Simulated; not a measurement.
# PbNa4Ge2, r2SCAN with spin-orbit coupling: a self-consistent calculation at fixed positions

Program: an electronic-structure code (development build), plane waves with its own PAW datasets. The cell is a known structure type with other elements put in, at an estimated volume. It was generated, and needn't be a real material.

## Input

Lengths are in Å, energies in eV and positions fractional. Keys for the starting density, mixing and convergence are left out.

```yaml
crystal:
  lattice:
    - [2.858939, 4.951828, 0.0]
    - [-2.858939, 4.951828, 0.0]
    - [-2.858939, 1.650606, 9.053059]
  atoms:
    - { symbol: Pb, position: [0.0, 0.0, 0.0] }
    - { symbol: Na, position: [0.3921, 0.2158, 0.1763] }
    - { symbol: Na, position: [0.6079, 0.7842, 0.8237] }
    - { symbol: Ge, position: [0.0884, 0.8232, 0.2652] }
    - { symbol: Ge, position: [0.9116, 0.1768, 0.7348] }
    - { symbol: Na, position: [0.208, 0.584, 0.624] }
    - { symbol: Na, position: [0.792, 0.416, 0.376] }
kpoints:
  mp_grid: { grid: [4, 4, 2], shift: [0.0, 0.0, 0.5] }
magnetization:
  noncollinear: true
  spin_orbit: true
scf:
  occupations: { method: fermi_dirac }
hamiltonian:
  pseudopotentials: { kind: paw_fr }
  xc: r2scan
basis:
  ecutwfc: 500
```

## Result

- Free energy: -26441.6969 eV per cell, -3777.3853 eV per atom (its zero depends on the PAW datasets)
- Energy extrapolated to zero smearing: -26441.6749 eV per cell
- Valence electrons: 78
- k-points at the start of the run: 10
- Spin: spinor wavefunctions, with every site's spin moment under 0.01 μB

Electrons near each atom are the smooth valence density's integral over a sphere (radii in Å: Pb 1.40, Na 1.40, Ge 1.40). The spheres may overlap, only waves up to 11 Å⁻¹ are summed, and the values aren't ionic charges.

| Atom | Electrons |
|---|---|
| Pb 1 | 12.24 |
| Na 2 | 8.14 |
| Na 3 | 8.14 |
| Ge 4 | 12.87 |
| Ge 5 | 12.87 |
| Na 6 | 8.14 |
| Na 7 | 8.14 |

Long-wave Fourier components of the smooth valence density, as its integral over the cell times exp(-iG·r), in electrons:

| h k l | d, Å | Re | Im |
|---|---|---|---|
| 0 0 1 | 9.053 | 5.84 | 0.00 |
| 0 1 1 | 4.872 | 23.3 | 0.00 |
| 1 0 0 | 4.872 | 23.3 | 0.00 |
| 1 1 0 | 4.872 | 23.3 | 0.00 |
| 0 1 0 | 4.652 | 11.1 | 0.00 |
| 1 0 -1 | 4.652 | 11.1 | 0.00 |
| 1 1 1 | 4.652 | 11.1 | 0.00 |
| 0 0 2 | 4.527 | -22.0 | 0.00 |
| 0 1 2 | 4.001 | -10.1 | 0.00 |
| 1 0 1 | 4.001 | -10.1 | 0.00 |
| 1 1 -1 | 4.001 | -10.1 | 0.00 |
| 0 1 -1 | 3.659 | 16.4 | 0.00 |
| 1 0 -2 | 3.659 | 16.4 | 0.00 |
| 1 1 2 | 3.659 | 16.4 | 0.00 |

This state isn't known to be the ground state.
